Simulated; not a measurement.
# Cl6Cs2Pt, a composed functional: a self-consistent calculation at fixed positions

Program: an electronic-structure code (development build), plane waves with its own PAW datasets. The cell is a crystal's, with a point defect. It was generated, and needn't be a real material.

## Input

Lengths are in Å, energies in eV and positions fractional. Keys for the starting density, mixing and convergence are left out.

```yaml
crystal:
  lattice:
    - [-0.024985, 5.05538, 5.077267]
    - [5.043641, -0.015986, 5.068268]
    - [5.071128, 5.073867, -0.043473]
  atoms:
    - { symbol: Cl, position: [0.011071, 3.7e-05, 0.959084] }
    - { symbol: Cs, position: [0.217322, 0.283323, 0.297696] }
    - { symbol: Cs, position: [0.791557, 0.7509, 0.71037] }
    - { symbol: Cl, position: [0.72526, 0.31784, 0.269853] }
    - { symbol: Cl, position: [0.266235, 0.72813, 0.260453] }
    - { symbol: Pt, position: [0.262565, 0.733255, 0.774391] }
    - { symbol: Cl, position: [0.749003, 0.245142, 0.729697] }
    - { symbol: Cl, position: [0.202284, 0.2063, 0.819188] }
    - { symbol: Cl, position: [0.713181, 0.752824, 0.225419] }
kpoints:
  mp_grid: { grid: [3, 3, 3], shift: [0.5, 0.5, 0.5] }
magnetization:
  spin_polarized: false
scf:
  occupations: { method: fermi_dirac }
  lower_state_search: "off"
hamiltonian:
  pseudopotentials: { kind: paw }
  xc: { exchange: r2scan, correlation: pbe }
basis:
  ecutwfc: 500
```

## Result

- Free energy: -30410.9065 eV per cell, -3378.9896 eV per atom (its zero depends on the PAW datasets)
- Energy extrapolated to zero smearing: -30410.7937 eV per cell
- Valence electrons: 78
- k-points at the start of the run: 14
- Spin: not polarised

Electrons near each atom are the smooth valence density's integral over a sphere (radii in Å: Cl 1.28, Cs 1.40, Pt 1.40). The spheres may overlap, only waves up to 11 Å⁻¹ are summed, and the values aren't ionic charges.

| Atom | Electrons |
|---|---|
| Cl 1 | 6.22 |
| Cs 2 | 6.71 |
| Cs 3 | 6.70 |
| Cl 4 | 6.12 |
| Cl 5 | 6.13 |
| Pt 6 | 16.70 |
| Cl 7 | 6.13 |
| Cl 8 | 6.24 |
| Cl 9 | 6.11 |

Long-wave Fourier components of the smooth valence density, as the integral over the cell of the density times exp(-iG·r), in electrons:

| h k l | d, Å | Re | Im |
|---|---|---|---|
| 0 0 1 | 5.899 | 5.83 | 10.2 |
| 1 0 0 | 5.870 | 6.24 | -9.83 |
| 0 1 0 | 5.857 | 1.35 | 10.6 |
| 1 1 1 | 5.832 | 4.60 | 10.3 |
| 1 1 0 | 5.094 | 15.1 | -3.64 |
| 1 0 1 | 5.072 | 13.0 | -0.06 |
| 0 1 1 | 5.070 | -3.47 | 7.73 |
| 1 0 -1 | 3.612 | -4.63 | -7.47 |
| 0 1 -1 | 3.607 | 12.1 | -2.27 |
| 1 1 2 | 3.587 | -5.65 | 6.23 |
| 1 -1 0 | 3.585 | -4.65 | 2.36 |
| 2 1 1 | 3.582 | 12.2 | -9.04 |
| 1 2 1 | 3.575 | -3.53 | 0.40 |
| 1 1 -1 | 3.084 | 4.66 | -10.4 |

This state isn't known to be the ground state.
